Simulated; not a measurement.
# I6PdRu2, LDA: a self-consistent calculation at fixed positions

Program: an electronic-structure code (development build), plane waves with its own PAW datasets. The cell is a known structure type with other elements put in, then strained and with its atoms displaced. It was generated, and needn't be a real material.

## Input

Lengths are in Å, energies in eV and positions fractional. Keys for the starting density, mixing and convergence are left out.

```yaml
crystal:
  lattice:
    - [0.034364, 5.543942, 5.534638]
    - [5.312597, 0.184262, 5.384739]
    - [5.396511, 5.477957, 0.100349]
  atoms:
    - { symbol: I, position: [0.7601, 0.235836, 0.217515] }
    - { symbol: I, position: [0.188269, 0.725261, 0.290188] }
    - { symbol: I, position: [0.281162, 0.745373, 0.727453] }
    - { symbol: I, position: [0.787104, 0.251046, 0.757001] }
    - { symbol: I, position: [0.245251, 0.269937, 0.788249] }
    - { symbol: I, position: [0.73511, 0.769147, 0.238897] }
    - { symbol: Pd, position: [0.015144, 0.016058, 0.988347] }
    - { symbol: Ru, position: [0.260474, 0.247429, 0.246585] }
    - { symbol: Ru, position: [0.754911, 0.781929, 0.739751] }
kpoints:
  mp_grid: { grid: [3, 3, 3], shift: [0.5, 0.5, 0.5] }
magnetization:
  spin_polarized: false
scf:
  occupations: { method: methfessel_paxton, width: 0.0332 }
  lower_state_search: "off"
hamiltonian:
  pseudopotentials: { kind: paw }
  xc: lda
basis:
  ecutwfc: 420
```

## Result

- Free energy: -62483.0346 eV per cell, -6942.5594 eV per atom (its zero depends on the PAW datasets)
- Energy extrapolated to zero smearing: -62483.0345 eV per cell
- Valence electrons: 152
- k-points at the start of the run: 14
- Spin: not polarised

Electrons near each atom are the smooth valence density's integral over a sphere (radii in Å: I 1.40, Pd 1.40, Ru 1.40). The spheres may overlap, only waves up to 11 Å⁻¹ are summed, and the values aren't ionic charges.

| Atom | Electrons |
|---|---|
| I 1 | 15.10 |
| I 2 | 15.00 |
| I 3 | 14.97 |
| I 4 | 15.05 |
| I 5 | 14.99 |
| I 6 | 14.96 |
| Pd 7 | 17.57 |
| Ru 8 | 14.38 |
| Ru 9 | 14.38 |

Long-wave Fourier components of the smooth valence density, as its integral over the cell times exp(-iG·r), in electrons:

| h k l | d, Å | Re | Im |
|---|---|---|---|
| 1 1 1 | 6.342 | 20.7 | -0.51 |
| 1 0 0 | 6.288 | 21.7 | -0.59 |
| 0 0 1 | 6.190 | 17.8 | 1.37 |
| 0 1 0 | 6.061 | 17.3 | -1.97 |
| 1 0 1 | 5.413 | 16.9 | 2.34 |
| 1 1 0 | 5.405 | 14.4 | 4.42 |
| 0 1 1 | 5.336 | 16.7 | -13.4 |
| 2 1 1 | 3.917 | 16.3 | -6.63 |
| 1 1 2 | 3.843 | 12.0 | -10.2 |
| 1 0 -1 | 3.817 | 10.9 | 4.18 |
| 1 2 1 | 3.779 | 11.3 | -3.04 |
| 1 -1 0 | 3.759 | 12.6 | 9.81 |
| 0 1 -1 | 3.739 | 12.7 | -12.4 |
| 2 1 2 | 3.320 | -0.50 | 0.86 |

This state isn't known to be the ground state.
